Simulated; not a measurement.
# SrSi2Cd2, r2SCAN: a self-consistent calculation at fixed positions

Program: an electronic-structure code (development build), plane waves with its own PAW datasets. The cell is a known structure type with other elements put in, at an estimated volume, with no exact symmetry. It was generated, and needn't be a real material.

## Input

Lengths are in Å, energies in eV and positions fractional. Keys for the starting density, mixing and convergence are left out.

```yaml
crystal:
  lattice:
    - [0.00487059, 4.6028238, -0.00029769]
    - [4.60099444, 0.00487059, -0.0144398]
    - [2.32134633, 2.30422635, -5.88867007]
  atoms:
    - { symbol: Sr, position: [0.003539, 0.009405, 0.015184] }
    - { symbol: Si, position: [0.370121, 0.382334, 0.237637] }
    - { symbol: Si, position: [0.627412, 0.598138, 0.785498] }
    - { symbol: Cd, position: [0.767969, 0.222228, 0.504621] }
    - { symbol: Cd, position: [0.271475, 0.76637, 0.500994] }
kpoints:
  mp_grid: { grid: [4, 4, 3], shift: [0.0, 0.5, 0.0] }
magnetization:
  spin_polarized: false
scf:
  occupations: { method: fermi_dirac }
  lower_state_search: "off"
hamiltonian:
  pseudopotentials: { kind: paw }
  xc: r2scan
basis:
  ecutwfc: 500
```

## Result

- Free energy: -21370.5408 eV per cell, -4274.1082 eV per atom (its zero depends on the PAW datasets)
- Energy extrapolated to zero smearing: -21370.5145 eV per cell
- Valence electrons: 58
- k-points at the start of the run: 24
- Spin: not polarised

Electrons near each atom are the smooth valence density's integral over a sphere (radii in Å: Sr 1.40, Si 1.40, Cd 1.40). The spheres may overlap, only waves up to 11 Å⁻¹ are summed, and the values aren't ionic charges.

| Atom | Electrons |
|---|---|
| Sr 1 | 7.97 |
| Si 2 | 3.14 |
| Si 3 | 3.09 |
| Cd 4 | 18.77 |
| Cd 5 | 18.76 |

Long-wave Fourier components of the smooth valence density, as its integral over the cell times exp(-iG·r), in electrons:

| h k l | d, Å | Re | Im |
|---|---|---|---|
| 0 0 1 | 5.881 | -27.0 | -0.16 |
| 0 1 1 | 4.294 | -1.02 | -1.04 |
| 1 0 1 | 4.287 | 2.74 | -0.52 |
| 1 0 0 | 4.286 | 3.00 | -0.12 |
| 0 1 0 | 4.276 | 7.43 | -0.44 |
| 1 1 1 | 3.257 | -20.5 | 2.08 |
| 1 -1 0 | 3.251 | -20.3 | 4.53 |
| 0 1 2 | 2.994 | 8.78 | -1.23 |
| 1 0 2 | 2.985 | 5.75 | -1.15 |
| 1 0 -1 | 2.985 | 6.51 | 0.38 |
| 0 1 -1 | 2.975 | 1.62 | 0.09 |
| 0 0 2 | 2.941 | 28.9 | -1.48 |
| 1 1 2 | 2.855 | 30.1 | -4.36 |
| 1 -1 -1 | 2.850 | 29.8 | -3.09 |

This state isn't known to be the ground state.
